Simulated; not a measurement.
# Ag4Cd4, r2SCAN: a self-consistent calculation at fixed positions

Program: an electronic-structure code (development build), plane waves with its own PAW datasets. The cell is strained, with displaced atoms. It was generated, and needn't be a real material.

## Input

Lengths are in Å, energies in eV and positions fractional. Keys for the starting density, mixing and convergence are left out.

```yaml
crystal:
  lattice:
    - [3.173305, 0.058882, -3.321479]
    - [0.076263, 6.642279, -0.0415]
    - [3.365676, 0.017382, 3.51385]
  atoms:
    - { symbol: Ag, position: [0.000814, 0.007347, 0.002444] }
    - { symbol: Ag, position: [0.993825, 0.496956, 0.017291] }
    - { symbol: Ag, position: [0.490195, 0.003891, 0.507115] }
    - { symbol: Ag, position: [0.496378, 0.482163, 0.510021] }
    - { symbol: Cd, position: [0.000474, 0.258734, 0.50101] }
    - { symbol: Cd, position: [0.996463, 0.750519, 0.51772] }
    - { symbol: Cd, position: [0.485812, 0.247993, 0.993049] }
    - { symbol: Cd, position: [0.486072, 0.763995, 0.988308] }
kpoints:
  mp_grid: { grid: [4, 3, 4], shift: [0.0, 0.5, 0.5] }
magnetization:
  spin_polarized: false
scf:
  occupations: { method: gaussian, width: 0.2106 }
  lower_state_search: "off"
hamiltonian:
  pseudopotentials: { kind: paw }
  xc: r2scan
basis:
  ecutwfc: 500
```

## Result

- Free energy: -63488.8374 eV per cell, -7936.1047 eV per atom (its zero depends on the PAW datasets)
- Energy extrapolated to zero smearing: -63488.8151 eV per cell
- Valence electrons: 156
- k-points at the start of the run: 24
- Spin: not polarised

Electrons near each atom are the smooth valence density's integral over a sphere (radii in Å: Ag 1.40, Cd 1.40). The spheres may overlap, only waves up to 11 Å⁻¹ are summed, and the values aren't ionic charges.

| Atom | Electrons |
|---|---|
| Ag 1 | 18.13 |
| Ag 2 | 18.10 |
| Ag 3 | 18.12 |
| Ag 4 | 18.12 |
| Cd 5 | 18.83 |
| Cd 6 | 18.77 |
| Cd 7 | 18.82 |
| Cd 8 | 18.78 |

Long-wave Fourier components of the smooth valence density, as its integral over the cell times exp(-iG·r), in electrons:

| h k l | d, Å | Re | Im |
|---|---|---|---|
| 0 1 0 | 6.641 | 0.97 | -3.53 |
| 0 0 1 | 4.861 | -0.01 | 3.71 |
| 1 0 0 | 4.588 | 0.15 | -3.41 |
| 0 1 1 | 3.938 | 0.33 | 2.27 |
| 0 1 -1 | 3.907 | 4.36 | -0.19 |
| 1 1 0 | 3.821 | -2.88 | -0.23 |
| 1 -1 0 | 3.730 | -1.92 | -2.44 |
| 1 0 -1 | 3.413 | -3.35 | 1.95 |
| 0 2 0 | 3.320 | -3.33 | 5.45 |
| 1 0 1 | 3.265 | -2.91 | -4.30 |
| 1 1 -1 | 3.052 | 1.05 | -3.94 |
| 1 -1 -1 | 3.019 | -2.01 | 0.91 |
| 1 1 1 | 2.958 | -1.32 | -1.27 |
| 1 -1 1 | 2.903 | 0.24 | 3.46 |

This state isn't known to be the ground state.
